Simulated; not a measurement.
# Ho4Fe2Si4, PBE: a self-consistent calculation at fixed positions

Program: an electronic-structure code (development build), plane waves with its own PAW datasets. The cell is a known structure type with other elements put in, at an estimated volume. It was generated, and needn't be a real material.

## Input

Lengths are in Å, energies in eV and positions fractional. Keys for the starting density, mixing and convergence are left out.

```yaml
crystal:
  lattice:
    - [0.0, 0.0, 8.01707027]
    - [4.27464113, -2.85640447, 2.00426706]
    - [4.27464113, 2.85640447, -2.00426706]
  atoms:
    - { symbol: Ho, position: [0.25, 0.71231, 0.71231] }
    - { symbol: Ho, position: [0.75, 0.71231, 0.71231] }
    - { symbol: Ho, position: [0.25, 0.28769, 0.28769] }
    - { symbol: Ho, position: [0.75, 0.28769, 0.28769] }
    - { symbol: Fe, position: [0.0, 0.0, 0.0] }
    - { symbol: Fe, position: [0.5, 0.0, 0.0] }
    - { symbol: Si, position: [0.3948, 0.7104, 0.2896] }
    - { symbol: Si, position: [0.8948, 0.7104, 0.2896] }
    - { symbol: Si, position: [0.1052, 0.2896, 0.7104] }
    - { symbol: Si, position: [0.6052, 0.2896, 0.7104] }
kpoints:
  mp_grid: { grid: [3, 4, 4], shift: [0.0, 0.0, 0.0] }
magnetization:
  spin_polarized: true
scf:
  occupations: { method: fermi_dirac, width: 0.0328 }
hamiltonian:
  pseudopotentials: { kind: paw }
  xc: pbe
basis:
  ecutwfc: 420
```

## Result

- Free energy: -56785.9224 eV per cell, -5678.5922 eV per atom (its zero depends on the PAW datasets)
- Energy extrapolated to zero smearing: -56785.8912 eV per cell
- Valence electrons: 132
- k-points at the start of the run: 17
- Spin: collinear
- Total spin moment of the cell: about 11.8 μB

Electrons near each atom are the smooth valence density's integral over a sphere (radii in Å: Ho 1.40, Fe 1.40, Si 1.40). The spheres may overlap, only waves up to 11 Å⁻¹ are summed, and the values aren't ionic charges. The spin moments are the program's own, from other spheres that don't overlap.

| Atom | Electrons | Spin moment, μB |
|---|---|---|
| Ho 1 | 18.91 | 3.81 |
| Ho 2 | 18.91 | 3.81 |
| Ho 3 | 18.91 | 3.81 |
| Ho 4 | 18.91 | 3.81 |
| Fe 5 | 15.42 | -2.23 |
| Fe 6 | 15.42 | -2.23 |
| Si 7 | 3.50 | 0.00 |
| Si 8 | 3.50 | 0.00 |
| Si 9 | 3.50 | 0.00 |
| Si 10 | 3.50 | 0.00 |

Long-wave Fourier components of the smooth valence density, as its integral over the cell times exp(-iG·r), in electrons:

| h k l | d, Å | Re | Im |
|---|---|---|---|
| 0 1 0 | 4.750 | 9.16 | 0.00 |
| 0 0 1 | 4.750 | 9.16 | 0.00 |
| 0 1 1 | 4.275 | -22.8 | 0.00 |
| 2 0 -1 | 3.629 | 32.5 | 0.00 |
| 2 1 0 | 3.629 | 32.5 | 0.00 |
| 2 0 0 | 3.281 | -31.7 | 0.00 |
| 2 1 -1 | 3.281 | -31.7 | 0.00 |
| 0 1 -1 | 2.856 | 70.7 | 0.00 |
| 2 1 1 | 2.603 | 64.6 | 0.00 |
| 2 -1 -1 | 2.603 | 64.6 | 0.00 |
| 2 0 -2 | 2.603 | 64.6 | 0.00 |
| 2 2 0 | 2.603 | 64.6 | 0.00 |
| 0 1 2 | 2.550 | 51.0 | 0.00 |
| 0 2 1 | 2.550 | 51.0 | 0.00 |

This state isn't known to be the ground state. An open f shell has many self-consistent states, and a run often ends in a higher one.
